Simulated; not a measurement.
# GePrPt, PBE +U: a self-consistent calculation at fixed positions

Program: an electronic-structure code (development build), plane waves with its own PAW datasets. The cell is a known structure type with other elements put in, then strained and with its atoms displaced. It was generated, and needn't be a real material.

## Input

Lengths are in Å, energies in eV and positions fractional. Keys for the starting density, mixing and convergence are left out.

```yaml
crystal:
  lattice:
    - [-0.029678, 3.217323, 3.292637]
    - [3.217264, 0.012705, 3.250254]
    - [3.256372, 3.214048, -0.026403]
  atoms:
    - { symbol: Ge, position: [0.550107, 0.439231, 0.50469] }
    - { symbol: Pr, position: [0.009772, 0.952605, 0.002796] }
    - { symbol: Pt, position: [0.255165, 0.238663, 0.245667] }
kpoints:
  mp_grid: { grid: [5, 5, 5], shift: [0.0, 0.0, 0.5] }
magnetization:
  spin_polarized: true
scf:
  occupations: { method: cold, width: 0.015 }
hamiltonian:
  pseudopotentials: { kind: paw }
  xc: pbe
  hubbard: { projectors: atomic, sites: [{ species: Pr, l: f, u_eff: 2.69 }] }
basis:
  ecutwfc: 420
```

## Result

- Free energy: -23754.1536 eV per cell, -7918.0512 eV per atom (its zero depends on the PAW datasets)
- Energy extrapolated to zero smearing: -23754.1537 eV per cell
- Valence electrons: 45
- k-points at the start of the run: 63
- Spin: collinear
- Total spin moment of the cell: about 2.8 μB

Electrons near each atom are the smooth valence density's integral over a sphere (radii in Å: Ge 1.40, Pr 1.40, Pt 1.40). The spheres may overlap, only waves up to 11 Å⁻¹ are summed, and the values aren't ionic charges. The spin moments are the program's own, from other spheres that don't overlap.

| Atom | Electrons | Spin moment, μB |
|---|---|---|
| Ge 1 | 12.83 | 0.14 |
| Pr 2 | 10.60 | 2.02 |
| Pt 3 | 17.15 | 0.10 |

Eigenvalues of the Hubbard occupation matrices (spin up; spin down):

- Pr 2 4f: 0.02 0.02 0.03 0.03 0.04 0.99 0.99; 0.01 0.01 0.01 0.02 0.02 0.02 0.02

Long-wave Fourier components of the smooth valence density, as its integral over the cell times exp(-iG·r), in electrons:

| h k l | d, Å | Re | Im |
|---|---|---|---|
| 1 0 0 | 3.779 | -3.36 | -10.1 |
| 0 0 1 | 3.774 | -3.09 | -12.8 |
| 1 1 1 | 3.734 | -4.50 | 14.1 |
| 0 1 0 | 3.715 | -2.15 | -14.8 |
| 1 1 0 | 3.284 | 4.52 | 1.69 |
| 0 1 1 | 3.251 | 3.86 | 4.06 |
| 1 0 1 | 3.209 | 3.99 | -3.81 |
| 1 0 -1 | 2.335 | 19.5 | -2.93 |
| 2 1 1 | 2.301 | 19.1 | -1.39 |
| 0 1 -1 | 2.290 | 18.5 | 4.62 |
| 1 1 2 | 2.287 | 19.2 | 1.48 |
| 1 2 1 | 2.287 | 18.2 | 6.05 |
| 1 -1 0 | 2.280 | 17.1 | -7.14 |
| 2 1 0 | 1.988 | -4.71 | 8.42 |

This state isn't known to be the ground state. An open f shell has many self-consistent states, and a run often ends in a higher one.
